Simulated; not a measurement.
# F2, PBE: a self-consistent calculation at fixed positions

Program: an electronic-structure code (development build), plane waves with its own PAW datasets. The system is an isolated atom, molecule or cluster in a periodic box.

## Input

Lengths are in Å, energies in eV and positions fractional. Keys for the starting density, mixing and convergence are left out.

```yaml
crystal:
  lattice:
    - [7.505939, 0.0, 0.0]
    - [0.0, 7.922207, 0.0]
    - [0.0, 0.0, 10.013076]
  atoms:
    - { symbol: F, position: [0.743419, 0.279717, 0.466171] }
    - { symbol: F, position: [0.799316, 0.287957, 0.35133] }
kpoints:
  mp_grid: { grid: [1, 1, 1], shift: [0.0, 0.0, 0.0] }
magnetization:
  spin_polarized: false
scf:
  occupations: { method: fermi_dirac }
  lower_state_search: "off"
hamiltonian:
  pseudopotentials: { kind: paw }
  xc: pbe
basis:
  ecutwfc: 420
```

## Result

- Free energy: -1610.2582 eV per cell, -805.1291 eV per atom (its zero depends on the PAW datasets)
- Energy extrapolated to zero smearing: -1610.2582 eV per cell
- Valence electrons: 14
- k-points at the start of the run: 1
- Spin: not polarised

Electrons near each atom are the smooth valence density's integral over a sphere (radii in Å: F 0.96). The spheres may overlap, only waves up to 11 Å⁻¹ are summed, and the values aren't ionic charges.

| Atom | Electrons |
|---|---|
| F 1 | 7.07 |
| F 2 | 7.07 |

Long-wave Fourier components of the smooth valence density, as its integral over the cell times exp(-iG·r), in electrons:

| h k l | d, Å | Re | Im |
|---|---|---|---|
| 0 0 1 | 10.013 | -10.7 | -6.91 |
| 0 1 0 | 7.922 | -2.82 | -13.1 |
| 1 0 0 | 7.506 | 1.76 | 13.0 |
| 0 1 1 | 6.213 | -4.35 | 11.5 |
| 0 1 -1 | 6.213 | 8.55 | 8.54 |
| 1 0 1 | 6.006 | 5.42 | -11.5 |
| 1 0 -1 | 6.006 | -7.25 | -8.48 |
| 1 1 0 | 5.449 | 11.8 | -4.25 |
| 1 -1 0 | 5.449 | -12.6 | -0.99 |
| 0 0 2 | 5.006 | 3.88 | 8.59 |
| 1 1 1 | 4.786 | -12.0 | -2.76 |
| 1 1 -1 | 4.786 | -6.37 | 8.38 |
| 1 -1 1 | 4.786 | 9.66 | 7.37 |
| 1 -1 -1 | 4.786 | 9.55 | -5.16 |

This state isn't known to be the ground state.
